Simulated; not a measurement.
# F6FeSnCo, PBE: a self-consistent calculation at fixed positions

Program: an electronic-structure code (development build), plane waves with its own PAW datasets. The cell is a crystal's, with a point defect. It was generated, and needn't be a real material.

## Input

Lengths are in Å, energies in eV and positions fractional. Keys for the starting density, mixing and convergence are left out.

```yaml
crystal:
  lattice:
    - [5.309633, -0.00558, -0.007158]
    - [-2.659649, 4.605233, 0.009851]
    - [-2.662794, 1.54338, 4.719532]
  atoms:
    - { symbol: F, position: [0.416738, 0.963315, 0.26884] }
    - { symbol: F, position: [0.017464, 0.199273, 0.24747] }
    - { symbol: F, position: [0.795574, 0.586731, 0.245568] }
    - { symbol: F, position: [0.571483, 0.000457, 0.756977] }
    - { symbol: F, position: [0.986319, 0.807297, 0.756107] }
    - { symbol: F, position: [0.19993, 0.431767, 0.750458] }
    - { symbol: Fe, position: [0.494758, 0.493533, 0.493407] }
    - { symbol: Sn, position: [0.009946, 0.015186, 0.010797] }
    - { symbol: Co, position: [0.853296, 0.217541, 0.422035] }
kpoints:
  mp_grid: { grid: [4, 4, 4], shift: [0.5, 0.0, 0.0] }
magnetization:
  spin_polarized: false
scf:
  occupations: { method: fermi_dirac }
  lower_state_search: "off"
hamiltonian:
  pseudopotentials: { kind: paw }
  xc: pbe
basis:
  ecutwfc: 420
```

## Result

- Free energy: -20473.6137 eV per cell, -2274.8460 eV per atom (its zero depends on the PAW datasets)
- Energy extrapolated to zero smearing: -20473.3632 eV per cell
- Valence electrons: 89
- k-points at the start of the run: 32
- Spin: not polarised

Electrons near each atom are the smooth valence density's integral over a sphere (radii in Å: F 0.96, Fe 1.40, Sn 1.40, Co 1.39). The spheres may overlap, only waves up to 11 Å⁻¹ are summed, and the values aren't ionic charges.

| Atom | Electrons |
|---|---|
| F 1 | 6.73 |
| F 2 | 6.89 |
| F 3 | 6.76 |
| F 4 | 6.67 |
| F 5 | 6.67 |
| F 6 | 6.69 |
| Fe 7 | 14.90 |
| Sn 8 | 12.68 |
| Co 9 | 17.68 |

Long-wave Fourier components of the smooth valence density, as its integral over the cell times exp(-iG·r), in electrons:

| h k l | d, Å | Re | Im |
|---|---|---|---|
| 0 0 1 | 4.714 | -15.9 | -7.94 |
| 1 -1 -1 | 4.382 | 6.24 | -11.8 |
| 0 1 0 | 4.373 | 5.31 | -13.6 |
| 1 0 0 | 4.369 | 10.7 | 9.82 |
| 0 1 1 | 3.862 | 8.44 | 10.4 |
| 1 0 -1 | 3.855 | 5.70 | -5.21 |
| 1 -1 0 | 3.851 | 9.22 | 11.8 |
| 1 -1 -2 | 2.809 | 24.5 | 12.6 |
| 1 0 1 | 2.801 | 21.3 | -11.6 |
| 0 1 -1 | 2.800 | 25.4 | 11.3 |
| 1 -2 -1 | 2.659 | 17.3 | -0.78 |
| 2 -1 -1 | 2.655 | 13.5 | -5.06 |
| 1 1 0 | 2.654 | 15.4 | -6.43 |
| 0 1 2 | 2.413 | 2.15 | -6.64 |

This state isn't known to be the ground state.
